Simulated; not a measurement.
# HSr, PBE: a self-consistent calculation at fixed positions

Program: an electronic-structure code (development build), plane waves with its own PAW datasets. The system is an isolated atom, molecule or cluster in a periodic box.

## Input

Lengths are in Å, energies in eV and positions fractional. Keys for the starting density, mixing and convergence are left out.

```yaml
crystal:
  lattice:
    - [11.355999, 0.0, 0.0]
    - [0.0, 11.355999, 0.0]
    - [0.0, 0.0, 11.355999]
  atoms:
    - { symbol: H, position: [0.5, 0.5, 0.393432214], spin: 2.0 }
    - { symbol: Sr, position: [0.5, 0.5, 0.606567786], spin: 0.0 }
kpoints:
  mp_grid: { grid: [1, 1, 1], shift: [0.0, 0.0, 0.0] }
magnetization:
  spin_polarized: true
scf:
  occupations: { method: fermi_dirac }
hamiltonian:
  pseudopotentials: { kind: paw }
  xc: pbe
basis:
  ecutwfc: 420
total_charge: -1
```

## Result

- Free energy: -3559.9943 eV per cell, -1779.9971 eV per atom (its zero depends on the PAW datasets)
- Energy extrapolated to zero smearing: -3559.9909 eV per cell
- Valence electrons: 12
- k-points at the start of the run: 1
- Spin: collinear, with every site's spin moment under 0.01 μB

Electrons near each atom are the smooth valence density's integral over a sphere (radii in Å: H 0.66, Sr 1.40). The spheres may overlap, only waves up to 11 Å⁻¹ are summed, and the values aren't ionic charges.

| Atom | Electrons |
|---|---|
| H 1 | 0.59 |
| Sr 2 | 7.92 |

Long-wave Fourier components of the smooth valence density, as its integral over the cell times exp(-iG·r), in electrons:

| h k l | d, Å | Re | Im |
|---|---|---|---|
| 0 0 1 | 11.356 | -8.22 | 5.21 |
| 0 1 0 | 11.356 | -10.7 | 0.00 |
| 1 0 0 | 11.356 | -10.7 | 0.00 |
| 0 1 1 | 8.030 | 7.62 | -4.57 |
| 0 1 -1 | 8.030 | 7.62 | 4.57 |
| 1 0 1 | 8.030 | 7.62 | -4.57 |
| 1 0 -1 | 8.030 | 7.62 | 4.57 |
| 1 1 0 | 8.030 | 9.85 | 0.00 |
| 1 -1 0 | 8.030 | 9.85 | 0.00 |
| 1 1 1 | 6.556 | -7.15 | 4.13 |
| 1 1 -1 | 6.556 | -7.15 | -4.13 |
| 1 -1 1 | 6.556 | -7.15 | 4.13 |
| 1 -1 -1 | 6.556 | -7.15 | -4.13 |
| 0 0 2 | 5.678 | 1.65 | -6.04 |

This state isn't known to be the ground state.
